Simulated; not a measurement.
# Ga4H4Ge4Ca4, PBEsol: a self-consistent calculation at fixed positions

Program: an electronic-structure code (development build), plane waves with its own PAW datasets. The cell is a slab in vacuum. It was generated, and needn't be a real material.

## Input

Lengths are in Å, energies in eV and positions fractional. Keys for the starting density, mixing and convergence are left out.

```yaml
crystal:
  lattice:
    - [4.239744, 0.0, 0.0]
    - [0.020826, -4.923833, 0.0]
    - [0.0, 0.0, 30.65613835]
  atoms:
    - { symbol: Ga, position: [0.899392, 0.563759, 0.31943674] }
    - { symbol: Ga, position: [0.402298, 0.573088, 0.44153403] }
    - { symbol: Ga, position: [0.911688, 0.545585, 0.55709565] }
    - { symbol: Ga, position: [0.371463, 0.541155, 0.67935695] }
    - { symbol: H, position: [0.909184, 0.938064, 0.31927344] }
    - { symbol: H, position: [0.404032, 0.917506, 0.44102708] }
    - { symbol: H, position: [0.891806, 0.916222, 0.56211331] }
    - { symbol: H, position: [0.37842, 0.906132, 0.68007548] }
    - { symbol: Ge, position: [0.409632, 0.430844, 0.2772691] }
    - { symbol: Ge, position: [0.916878, 0.391978, 0.4024663] }
    - { symbol: Ge, position: [0.401196, 0.42002, 0.51742868] }
    - { symbol: Ge, position: [0.875186, 0.409885, 0.64235465] }
    - { symbol: Ca, position: [0.409997, 0.004304, 0.36052303] }
    - { symbol: Ca, position: [0.894494, 0.97239, 0.48136359] }
    - { symbol: Ca, position: [0.383097, 0.973504, 0.59397724] }
    - { symbol: Ca, position: [0.905781, 0.97944, 0.7227309] }
kpoints:
  mp_grid: { grid: [4, 4, 1], shift: [0.0, 0.5, 0.0] }
magnetization:
  spin_polarized: false
scf:
  occupations: { method: fermi_dirac, width: 0.0168 }
  lower_state_search: "off"
hamiltonian:
  pseudopotentials: { kind: paw }
  xc: pbesol
efield:
  axis: 3
  dipole_correction: true
  amplitude: 0.209
basis:
  ecutwfc: 420
```

## Result

- Free energy: -39227.0097 eV per cell, -2451.6881 eV per atom (its zero depends on the PAW datasets)
- Energy extrapolated to zero smearing: -39227.0054 eV per cell
- Valence electrons: 152
- k-points at the start of the run: 8
- Spin: not polarised

Electrons near each atom are the smooth valence density's integral over a sphere (radii in Å: Ga 1.40, H 0.66, Ge 1.40, Ca 1.40). The spheres may overlap, only waves up to 11 Å⁻¹ are summed, and the values aren't ionic charges.

| Atom | Electrons |
|---|---|
| Ga 1 | 12.07 |
| Ga 2 | 12.25 |
| Ga 3 | 12.13 |
| Ga 4 | 12.08 |
| H 5 | 0.60 |
| H 6 | 0.66 |
| H 7 | 0.65 |
| H 8 | 0.62 |
| Ge 9 | 12.65 |
| Ge 10 | 12.91 |
| Ge 11 | 13.05 |
| Ge 12 | 12.95 |
| Ca 13 | 8.37 |
| Ca 14 | 8.41 |
| Ca 15 | 8.37 |
| Ca 16 | 8.29 |

Long-wave Fourier components of the smooth valence density, as the integral over the cell of the density times exp(-iG·r), in electrons:

| h k l | d, Å | Re | Im |
|---|---|---|---|
| 0 0 1 | 30.656 | -100 | -3.03 |
| 0 0 2 | 15.328 | 7.38 | 0.61 |
| 0 0 3 | 10.219 | 29.1 | 2.51 |
| 0 0 4 | 7.664 | -1.83 | 0.43 |
| 0 0 5 | 6.131 | -21.3 | -5.04 |
| 0 0 6 | 5.109 | 6.49 | 1.14 |
| 0 1 0 | 4.924 | -49.3 | -4.52 |
| 0 1 1 | 4.862 | 29.0 | 13.6 |
| 0 1 -1 | 4.862 | 35.9 | -8.27 |
| 0 1 2 | 4.688 | -0.71 | 0.65 |
| 0 1 -2 | 4.688 | -1.47 | 0.10 |
| 0 1 3 | 4.436 | -8.81 | -15.2 |
| 0 1 -3 | 4.436 | -14.6 | 11.8 |
| 0 0 7 | 4.379 | 14.9 | 10.2 |

This state isn't known to be the ground state.
